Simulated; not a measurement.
# Sr2MoMgO6, PBE +U: a self-consistent calculation at fixed positions

Program: an electronic-structure code (development build), plane waves with its own PAW datasets. The cell is strained, with displaced atoms. It was generated, and needn't be a real material.

## Input

Lengths are in Å, energies in eV and positions fractional. Keys for the starting density, mixing and convergence are left out.

```yaml
crystal:
  lattice:
    - [-0.060439, 5.457638, 0.072989]
    - [5.499628, -0.058983, 0.123129]
    - [2.632693, 2.645889, -3.626509]
  atoms:
    - { symbol: Sr, position: [0.264752, 0.754329, 0.494725] }
    - { symbol: Sr, position: [0.754869, 0.250506, 0.490793] }
    - { symbol: Mo, position: [0.997196, 0.001068, 0.995633] }
    - { symbol: Mg, position: [0.503376, 0.500998, 0.997486] }
    - { symbol: O, position: [0.227585, 0.241989, 0.512409] }
    - { symbol: O, position: [0.769567, 0.752817, 0.497287] }
    - { symbol: O, position: [0.22121, 0.270737, 0.00203] }
    - { symbol: O, position: [0.776298, 0.749415, 0.984016] }
    - { symbol: O, position: [0.265909, 0.780214, 0.017104] }
    - { symbol: O, position: [0.733432, 0.213347, 0.985089] }
kpoints:
  mp_grid: { grid: [4, 4, 5], shift: [0.5, 0.0, 0.5] }
magnetization:
  spin_polarized: true
scf:
  occupations: { method: fermi_dirac }
hamiltonian:
  pseudopotentials: { kind: paw }
  xc: pbe
  hubbard:
    projectors: all-electron-ortho-atomic
    sites:
      - { species: Mo, l: d, u_eff: 0.79 }
      - { species: O, l: p, u_eff: 0.0 }
    v: [{ species: [Mo, O], l: [d, p], v: 1.31, r_cut: 2.16 }]
total_charge: 1
basis:
  ecutwfc: 420
```

## Result

- Free energy: -17395.2604 eV per cell, -1739.5260 eV per atom (its zero depends on the PAW datasets)
- Energy extrapolated to zero smearing: -17395.1731 eV per cell
- Valence electrons: 79
- k-points at the start of the run: 40
- Spin: collinear, with every site's spin moment under 0.01 μB

Electrons near each atom are the smooth valence density's integral over a sphere (radii in Å: Sr 1.40, Mo 1.40, Mg 1.40, O 0.95). The spheres may overlap, only waves up to 11 Å⁻¹ are summed, and the values aren't ionic charges.

| Atom | Electrons |
|---|---|
| Sr 1 | 8.10 |
| Sr 2 | 8.10 |
| Mo 3 | 14.29 |
| Mg 4 | 10.51 |
| O 5 | 5.79 |
| O 6 | 5.75 |
| O 7 | 5.71 |
| O 8 | 5.75 |
| O 9 | 5.70 |
| O 10 | 5.75 |

Long-wave Fourier components of the smooth valence density, as its integral over the cell times exp(-iG·r), in electrons:

| h k l | d, Å | Re | Im |
|---|---|---|---|
| 0 1 0 | 4.521 | 3.97 | 0.08 |
| 1 0 0 | 4.460 | 3.60 | 0.40 |
| 1 0 1 | 4.341 | 0.53 | 0.55 |
| 0 1 1 | 4.326 | 3.52 | 0.16 |
| 1 -1 0 | 3.916 | 15.0 | 1.51 |
| 1 1 1 | 3.828 | 14.4 | 0.86 |
| 0 0 1 | 3.721 | 15.2 | 0.52 |
| 0 2 1 | 2.747 | 14.9 | 0.70 |
| 1 1 0 | 2.740 | 13.3 | -0.32 |
| 2 0 1 | 2.728 | 13.9 | -0.95 |
| 1 -1 1 | 2.714 | 13.2 | 1.84 |
| 1 -1 -1 | 2.681 | 13.0 | -0.85 |
| 1 1 2 | 2.601 | 11.6 | 0.67 |
| 1 -2 0 | 2.370 | -5.73 | 0.02 |

This state isn't known to be the ground state.
